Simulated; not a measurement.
# SnPd3, LDA +U: a self-consistent calculation at fixed positions

Program: an electronic-structure code (development build), plane waves with its own PAW datasets. The cell matches entry 1538081 of the Crystallography Open Database, at 0.978 times its volume per atom.

## Input

Lengths are in Å, energies in eV and positions fractional. Keys for the starting density, mixing and convergence are left out.

```yaml
crystal:
  lattice:
    - [3.94651701, 0.0, 0.0]
    - [0.0, 3.94651701, 0.0]
    - [0.0, 0.0, 3.94651701]
  atoms:
    - { symbol: Sn, position: [0.0, 0.0, 0.0] }
    - { symbol: Pd, position: [0.0, 0.5, 0.5] }
    - { symbol: Pd, position: [0.5, 0.0, 0.5] }
    - { symbol: Pd, position: [0.5, 0.5, 0.0] }
kpoints:
  mp_grid: { grid: [5, 5, 5], shift: [0.5, 0.5, 0.5] }
magnetization:
  spin_polarized: false
scf:
  occupations: { method: fermi_dirac }
  lower_state_search: "off"
hamiltonian:
  pseudopotentials: { kind: paw }
  xc: lda
  hubbard:
    projectors: all-electron-ortho-atomic
    sites: [{ species: Pd, l: d, u: 3.71, j: 0.84 }]
basis:
  ecutwfc: 420
```

## Result

- Free energy: -26413.2515 eV per cell, -6603.3129 eV per atom (its zero depends on the PAW datasets)
- Energy extrapolated to zero smearing: -26413.2379 eV per cell
- Valence electrons: 68
- k-points at the start of the run: 10
- Spin: not polarised

Electrons near each atom are the smooth valence density's integral over a sphere (radii in Å: Sn 1.40, Pd 1.40). The spheres may overlap, only waves up to 11 Å⁻¹ are summed, and the values aren't ionic charges.

| Atom | Electrons |
|---|---|
| Sn 1 | 12.38 |
| Pd 2 | 17.51 |
| Pd 3 | 17.51 |
| Pd 4 | 17.51 |

Eigenvalues of the Hubbard occupation matrices (for one spin):

- Pd 2 4d: 0.92 0.95 0.95 0.96 0.97
- Pd 3 4d: 0.92 0.95 0.95 0.96 0.97
- Pd 4 4d: 0.92 0.95 0.95 0.96 0.97

Long-wave Fourier components of the smooth valence density, as its integral over the cell times exp(-iG·r), in electrons:

| h k l | d, Å | Re | Im |
|---|---|---|---|
| 0 0 1 | 3.946 | -4.06 | 0.00 |
| 0 1 0 | 3.946 | -4.06 | 0.00 |
| 1 0 0 | 3.946 | -4.06 | 0.00 |
| 0 1 1 | 2.791 | -3.39 | 0.00 |
| 0 1 -1 | 2.791 | -3.39 | 0.00 |
| 1 0 1 | 2.791 | -3.39 | 0.00 |
| 1 0 -1 | 2.791 | -3.39 | 0.00 |
| 1 1 0 | 2.791 | -3.39 | 0.00 |
| 1 -1 0 | 2.791 | -3.39 | 0.00 |
| 1 1 1 | 2.279 | 32.7 | 0.00 |
| 1 1 -1 | 2.279 | 32.7 | 0.00 |
| 1 -1 1 | 2.279 | 32.7 | 0.00 |
| 1 -1 -1 | 2.279 | 32.7 | 0.00 |
| 0 0 2 | 1.973 | 26.9 | 0.00 |

This state isn't known to be the ground state.
